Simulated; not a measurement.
# Al8P7C, r2SCAN: a self-consistent calculation at fixed positions

Program: an electronic-structure code (development build), plane waves with its own PAW datasets. The cell is a crystal's, with a point defect. It was generated, and needn't be a real material.

## Input

Lengths are in Å, energies in eV and positions fractional. Keys for the starting density, mixing and convergence are left out.

```yaml
crystal:
  lattice:
    - [0.0, 5.52549787, 5.52549787]
    - [5.52549787, 0.0, 5.52549787]
    - [5.52549787, 5.52549787, 0.0]
  atoms:
    - { symbol: Al, position: [0.0, 0.0, 0.0] }
    - { symbol: Al, position: [0.0, 0.0, 0.5] }
    - { symbol: Al, position: [0.0, 0.5, 0.0] }
    - { symbol: Al, position: [0.0, 0.5, 0.5] }
    - { symbol: Al, position: [0.5, 0.0, 0.0] }
    - { symbol: Al, position: [0.5, 0.0, 0.5] }
    - { symbol: Al, position: [0.5, 0.5, 0.0] }
    - { symbol: Al, position: [0.5, 0.5, 0.5] }
    - { symbol: P, position: [0.125, 0.125, 0.125] }
    - { symbol: P, position: [0.125, 0.125, 0.625] }
    - { symbol: P, position: [0.125, 0.625, 0.125] }
    - { symbol: P, position: [0.125, 0.625, 0.625] }
    - { symbol: P, position: [0.625, 0.125, 0.125] }
    - { symbol: P, position: [0.625, 0.125, 0.625] }
    - { symbol: P, position: [0.625, 0.625, 0.125] }
    - { symbol: C, position: [0.625, 0.625, 0.625], spin: -0.07 }
kpoints:
  mp_grid: { grid: [3, 3, 3], shift: [0.0, 0.0, 0.0] }
magnetization:
  spin_polarized: true
scf:
  occupations: { method: fermi_dirac }
hamiltonian:
  pseudopotentials: { kind: paw }
  xc: r2scan
basis:
  ecutwfc: 500
```

## Result

- Free energy: -9895.9677 eV per cell, -618.4980 eV per atom (its zero depends on the PAW datasets)
- Energy extrapolated to zero smearing: -9895.9193 eV per cell
- Valence electrons: 63
- k-points at the start of the run: 4
- Spin: collinear
- Total spin moment of the cell: about -0.9 μB

Electrons near each atom are the smooth valence density's integral over a sphere (radii in Å: Al 1.40, P 1.39, C 1.06). The spheres may overlap, only waves up to 11 Å⁻¹ are summed, and the values aren't ionic charges. The spin moments are the program's own, from other spheres that don't overlap.

| Atom | Electrons | Spin moment, μB |
|---|---|---|
| Al 1 | 2.23 | 0.00 |
| Al 2 | 2.23 | 0.00 |
| Al 3 | 2.23 | 0.00 |
| Al 4 | 2.09 | -0.01 |
| Al 5 | 2.23 | 0.00 |
| Al 6 | 2.09 | -0.01 |
| Al 7 | 2.09 | -0.01 |
| Al 8 | 2.09 | -0.01 |
| P 9 | 4.75 | 0.00 |
| P 10 | 4.73 | -0.03 |
| P 11 | 4.73 | -0.03 |
| P 12 | 4.73 | -0.03 |
| P 13 | 4.73 | -0.03 |
| P 14 | 4.73 | -0.03 |
| P 15 | 4.73 | -0.03 |
| C 16 | 3.34 | -0.53 |

Long-wave Fourier components of the smooth valence density, as its integral over the cell times exp(-iG·r), in electrons:

| h k l | d, Å | Re | Im |
|---|---|---|---|
| 0 0 1 | 6.380 | 0.29 | -0.27 |
| 0 1 0 | 6.380 | 0.29 | -0.27 |
| 1 0 0 | 6.380 | 0.29 | -0.27 |
| 1 1 1 | 6.380 | -0.29 | -0.27 |
| 0 1 1 | 5.526 | 0.00 | 0.24 |
| 1 0 1 | 5.526 | 0.00 | 0.24 |
| 1 1 0 | 5.526 | 0.00 | 0.24 |
| 0 1 -1 | 3.907 | 0.17 | 0.00 |
| 1 0 -1 | 3.907 | 0.17 | 0.00 |
| 1 1 2 | 3.907 | -0.17 | 0.00 |
| 1 -1 0 | 3.907 | 0.17 | 0.00 |
| 1 2 1 | 3.907 | -0.17 | 0.00 |
| 2 1 1 | 3.907 | -0.17 | 0.00 |
| 1 1 -1 | 3.332 | -0.30 | 0.24 |

This state isn't known to be the ground state.
